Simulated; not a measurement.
# Se4Cu6K2, PBE with spin-orbit coupling: a self-consistent calculation at fixed positions

Program: an electronic-structure code (development build), plane waves with its own PAW datasets. The cell is strained, with displaced atoms. It was generated, and needn't be a real material.

## Input

Lengths are in Å, energies in eV and positions fractional. Keys for the starting density, mixing and convergence are left out.

```yaml
crystal:
  lattice:
    - [0.006081, 4.128308, 0.030077]
    - [7.952936, -2.052649, 0.063261]
    - [3.268749, -0.051718, -7.677348]
  atoms:
    - { symbol: Se, position: [0.160494, 0.392015, 0.32853] }
    - { symbol: Se, position: [0.789659, 0.595154, 0.701643] }
    - { symbol: Se, position: [0.537333, 0.061337, 0.75701] }
    - { symbol: Se, position: [0.490392, 0.932172, 0.245725] }
    - { symbol: Cu, position: [0.063023, 0.123778, 0.604586] }
    - { symbol: Cu, position: [0.957717, 0.877476, 0.407679] }
    - { symbol: Cu, position: [0.315487, 0.637617, 0.456236] }
    - { symbol: Cu, position: [0.678722, 0.374349, 0.564281] }
    - { symbol: Cu, position: [0.428025, 0.836874, 0.608988] }
    - { symbol: Cu, position: [0.597268, 0.17397, 0.379756] }
    - { symbol: K, position: [0.14698, 0.278999, 0.944343] }
    - { symbol: K, position: [0.823634, 0.737162, 0.051417] }
kpoints:
  mp_grid: { grid: [5, 3, 3], shift: [0.0, 0.0, 0.0] }
magnetization:
  noncollinear: true
  spin_orbit: true
scf:
  occupations: { method: cold, width: 0.1976 }
hamiltonian:
  pseudopotentials: { kind: paw_fr }
  xc: pbe
basis:
  ecutwfc: 420
```

## Result

- Free energy: -64710.3554 eV per cell, -5392.5296 eV per atom (its zero depends on the PAW datasets)
- Energy extrapolated to zero smearing: -64710.3647 eV per cell
- Valence electrons: 196
- k-points at the start of the run: 23
- Spin: spinor wavefunctions, with every site's spin moment under 0.01 μB

Electrons near each atom are the smooth valence density's integral over a sphere (radii in Å: Se 1.40, Cu 1.40, K 1.40). The spheres may overlap, only waves up to 11 Å⁻¹ are summed, and the values aren't ionic charges.

| Atom | Electrons |
|---|---|
| Se 1 | 15.05 |
| Se 2 | 15.03 |
| Se 3 | 15.19 |
| Se 4 | 15.19 |
| Cu 5 | 18.64 |
| Cu 6 | 18.62 |
| Cu 7 | 18.56 |
| Cu 8 | 18.51 |
| Cu 9 | 18.53 |
| Cu 10 | 18.47 |
| K 11 | 7.80 |
| K 12 | 7.82 |

Long-wave Fourier components of the smooth valence density, as its integral over the cell times exp(-iG·r), in electrons:

| h k l | d, Å | Re | Im |
|---|---|---|---|
| 0 0 1 | 7.708 | -86.4 | 3.68 |
| 0 1 0 | 7.351 | 20.5 | -0.08 |
| 0 1 1 | 6.769 | 0.11 | -2.59 |
| 0 1 -1 | 4.525 | -5.82 | 1.92 |
| 0 1 2 | 4.124 | -6.57 | 3.60 |
| 1 0 0 | 3.983 | -19.3 | 4.33 |
| 1 -1 0 | 3.966 | -20.3 | 3.45 |
| 0 2 1 | 3.958 | 30.6 | 1.93 |
| 0 0 2 | 3.854 | 6.50 | 0.28 |
| 1 -1 -1 | 3.708 | -2.41 | -4.86 |
| 1 0 1 | 3.675 | -4.22 | 0.28 |
| 0 2 0 | 3.675 | -5.61 | 3.74 |
| 1 0 -1 | 3.416 | 22.3 | 5.51 |
| 0 2 2 | 3.384 | -33.5 | 1.70 |

This state isn't known to be the ground state.
